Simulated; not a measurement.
# S7Au4Cd2, PBE: a self-consistent calculation at fixed positions

Program: an electronic-structure code (development build), plane waves with its own PAW datasets. The system is an isolated atom, molecule or cluster in a periodic box.

## Input

Lengths are in Å, energies in eV and positions fractional. Keys for the starting density, mixing and convergence are left out.

```yaml
crystal:
  lattice:
    - [18.507618, 0.0, 0.0]
    - [0.0, 18.507618, 0.0]
    - [0.0, 0.0, 18.507618]
  atoms:
    - { symbol: S, position: [0.5, 0.5, 0.5] }
    - { symbol: Au, position: [0.5, 0.573878147, 0.415896738] }
    - { symbol: Cd, position: [0.420413528, 0.573878147, 0.561858664] }
    - { symbol: S, position: [0.5, 0.647756294, 0.331793476] }
    - { symbol: Cd, position: [0.579586472, 0.573878147, 0.561858664] }
    - { symbol: S, position: [0.340827055, 0.5, 0.623717329] }
    - { symbol: Au, position: [0.340827055, 0.573878147, 0.707820591] }
    - { symbol: S, position: [0.340827055, 0.647756294, 0.5] }
    - { symbol: Au, position: [0.340827055, 0.573878147, 0.415896738] }
    - { symbol: S, position: [0.340827055, 0.5, 0.331793476] }
    - { symbol: S, position: [0.659172945, 0.5, 0.623717329] }
    - { symbol: S, position: [0.5, 0.647756294, 0.623717329] }
    - { symbol: Au, position: [0.5, 0.573878147, 0.707820591] }
kpoints:
  mp_grid: { grid: [1, 1, 1], shift: [0.0, 0.0, 0.0] }
magnetization:
  spin_polarized: false
scf:
  occupations: { method: gaussian, width: 0.0693 }
  lower_state_search: "off"
hamiltonian:
  pseudopotentials: { kind: paw }
  xc: pbe
basis:
  ecutwfc: 420
```

## Result

- Free energy: -75408.1768 eV per cell, -5800.6290 eV per atom (its zero depends on the PAW datasets)
- Energy extrapolated to zero smearing: -75408.1300 eV per cell
- Valence electrons: 158
- k-points at the start of the run: 1
- Spin: not polarised

Electrons near each atom are the smooth valence density's integral over a sphere (radii in Å: S 1.32, Au 1.40, Cd 1.40). The spheres may overlap, only waves up to 11 Å⁻¹ are summed, and the values aren't ionic charges.

| Atom | Electrons |
|---|---|
| S 1 | 5.81 |
| Au 2 | 18.37 |
| Cd 3 | 19.32 |
| S 4 | 5.36 |
| Cd 5 | 19.08 |
| S 6 | 5.58 |
| Au 7 | 17.94 |
| S 8 | 5.59 |
| Au 9 | 18.34 |
| S 10 | 5.35 |
| S 11 | 5.06 |
| S 12 | 5.80 |
| Au 13 | 17.95 |

Long-wave Fourier components of the smooth valence density, as its integral over the cell times exp(-iG·r), in electrons:

| h k l | d, Å | Re | Im |
|---|---|---|---|
| 0 0 1 | 18.508 | -109 | 34.2 |
| 0 1 0 | 18.508 | -136 | 65.1 |
| 1 0 0 | 18.508 | -122 | -41.3 |
| 0 1 1 | 13.087 | 80.5 | -75.7 |
| 0 1 -1 | 13.087 | 107 | -14.0 |
| 1 0 1 | 13.087 | 88.1 | -1.89 |
| 1 0 -1 | 13.087 | 82.5 | 51.3 |
| 1 1 0 | 13.087 | 123 | -16.9 |
| 1 -1 0 | 13.087 | 87.3 | 87.7 |
| 1 1 1 | 10.685 | -76.4 | 42.4 |
| 1 1 -1 | 10.685 | -93.5 | -11.7 |
| 1 -1 1 | 10.685 | -74.5 | -35.6 |
| 1 -1 -1 | 10.685 | -49.1 | -77.3 |
| 0 0 2 | 9.254 | 19.3 | -20.9 |

This state isn't known to be the ground state.
